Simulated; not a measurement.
# Fe2TiSn, PBE: a self-consistent calculation at fixed positions

Program: an electronic-structure code (development build), plane waves with its own PAW datasets. The cell is strained, with displaced atoms. It was generated, and needn't be a real material.

## Input

Lengths are in Å, energies in eV and positions fractional. Keys for the starting density, mixing and convergence are left out.

```yaml
crystal:
  lattice:
    - [0.003851, 3.017796, 3.003456]
    - [3.009992, 0.008202, 2.999105]
    - [3.005054, 3.008508, 0.01314]
  atoms:
    - { symbol: Fe, position: [0.274942, 0.236861, 0.244147] }
    - { symbol: Fe, position: [0.750021, 0.767471, 0.726931] }
    - { symbol: Ti, position: [0.502046, 0.520157, 0.472538] }
    - { symbol: Sn, position: [0.002579, 0.003628, 0.95874] }
kpoints:
  mp_grid: { grid: [5, 5, 5], shift: [0.0, 0.0, 0.0] }
magnetization:
  spin_polarized: false
scf:
  occupations: { method: fermi_dirac }
  lower_state_search: "off"
hamiltonian:
  pseudopotentials: { kind: paw }
  xc: pbe
basis:
  ecutwfc: 420
```

## Result

- Free energy: -17485.7031 eV per cell, -4371.4258 eV per atom (its zero depends on the PAW datasets)
- Energy extrapolated to zero smearing: -17485.6857 eV per cell
- Valence electrons: 58
- k-points at the start of the run: 63
- Spin: not polarised

Electrons near each atom are the smooth valence density's integral over a sphere (radii in Å: Fe 1.40, Ti 1.40, Sn 1.40). The spheres may overlap, only waves up to 11 Å⁻¹ are summed, and the values aren't ionic charges.

| Atom | Electrons |
|---|---|
| Fe 1 | 16.07 |
| Fe 2 | 16.05 |
| Ti 3 | 11.22 |
| Sn 4 | 12.77 |

Long-wave Fourier components of the smooth valence density, as the integral over the cell of the density times exp(-iG·r), in electrons:

| h k l | d, Å | Re | Im |
|---|---|---|---|
| 1 1 1 | 3.477 | 1.72 | 1.74 |
| 1 0 0 | 3.471 | -0.93 | 0.11 |
| 0 1 0 | 3.465 | 3.50 | 0.79 |
| 0 0 1 | 3.457 | -0.51 | 0.82 |
| 1 0 1 | 3.009 | -7.66 | 2.89 |
| 0 1 1 | 3.006 | -7.68 | 0.48 |
| 1 1 0 | 2.995 | -7.50 | 0.78 |
| 2 1 1 | 2.129 | 28.3 | -0.17 |
| 1 -1 0 | 2.127 | 28.2 | -0.51 |
| 1 1 2 | 2.126 | 27.7 | 5.23 |
| 1 2 1 | 2.124 | 28.4 | 0.36 |
| 1 0 -1 | 2.118 | 27.9 | -5.45 |
| 0 1 -1 | 2.116 | 27.7 | -4.89 |
| 2 1 2 | 1.817 | -2.60 | 1.19 |

This state isn't known to be the ground state. Spin polarisation was switched off, and a magnetic state may lie much lower.
